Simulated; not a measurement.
# Co6Mo2, PBE: a self-consistent calculation at fixed positions

Program: an electronic-structure code (development build), plane waves with its own PAW datasets. The cell is a known structure type with other elements put in, then strained and with its atoms displaced. It was generated, and needn't be a real material.

## Input

Lengths are in Å, energies in eV and positions fractional. Keys for the starting density, mixing and convergence are left out.

```yaml
crystal:
  lattice:
    - [4.892671, 0.179635, 0.186696]
    - [0.149979, 4.115749, 0.027306]
    - [0.163985, 0.028727, 4.491029]
  atoms:
    - { symbol: Co, position: [0.253526, 0.003389, 0.174075] }
    - { symbol: Co, position: [0.734868, 0.014254, 0.162205] }
    - { symbol: Co, position: [0.750746, 0.485228, 0.835811] }
    - { symbol: Co, position: [0.246232, 0.521094, 0.82253] }
    - { symbol: Co, position: [0.994266, 0.514812, 0.341557] }
    - { symbol: Co, position: [0.49689, 0.007, 0.629227] }
    - { symbol: Mo, position: [0.996777, 0.000509, 0.670389] }
    - { symbol: Mo, position: [0.508103, 0.50342, 0.348511] }
kpoints:
  mp_grid: { grid: [4, 5, 4], shift: [0.5, 0.0, 0.0] }
magnetization:
  spin_polarized: false
scf:
  occupations: { method: fermi_dirac }
  lower_state_search: "off"
hamiltonian:
  pseudopotentials: { kind: paw }
  xc: pbe
basis:
  ecutwfc: 420
```

## Result

- Free energy: -40668.1246 eV per cell, -5083.5156 eV per atom (its zero depends on the PAW datasets)
- Energy extrapolated to zero smearing: -40667.9479 eV per cell
- Valence electrons: 130
- k-points at the start of the run: 40
- Spin: not polarised

Electrons near each atom are the smooth valence density's integral over a sphere (radii in Å: Co 1.39, Mo 1.40). The spheres may overlap, only waves up to 11 Å⁻¹ are summed, and the values aren't ionic charges.

| Atom | Electrons |
|---|---|
| Co 1 | 17.23 |
| Co 2 | 17.39 |
| Co 3 | 17.35 |
| Co 4 | 17.30 |
| Co 5 | 17.31 |
| Co 6 | 17.47 |
| Mo 7 | 13.13 |
| Mo 8 | 13.21 |

Long-wave Fourier components of the smooth valence density, as its integral over the cell times exp(-iG·r), in electrons:

| h k l | d, Å | Re | Im |
|---|---|---|---|
| 1 0 0 | 4.873 | -1.34 | 0.97 |
| 0 0 1 | 4.481 | -0.78 | -0.77 |
| 0 1 0 | 4.107 | 0.18 | -0.14 |
| 1 0 1 | 3.427 | 2.99 | -3.09 |
| 1 1 0 | 3.259 | -7.58 | 0.59 |
| 1 0 -1 | 3.183 | 1.32 | 6.21 |
| 0 1 1 | 3.042 | -0.79 | -12.2 |
| 1 -1 0 | 3.034 | -15.3 | -2.82 |
| 0 1 -1 | 3.015 | -0.48 | 10.3 |
| 1 1 1 | 2.709 | 7.24 | 3.93 |
| 1 1 -1 | 2.568 | 9.22 | -4.65 |
| 1 -1 1 | 2.560 | 2.90 | 2.00 |
| 1 -1 -1 | 2.468 | 6.85 | 0.26 |
| 2 0 0 | 2.437 | -10.1 | -1.16 |

This state isn't known to be the ground state.
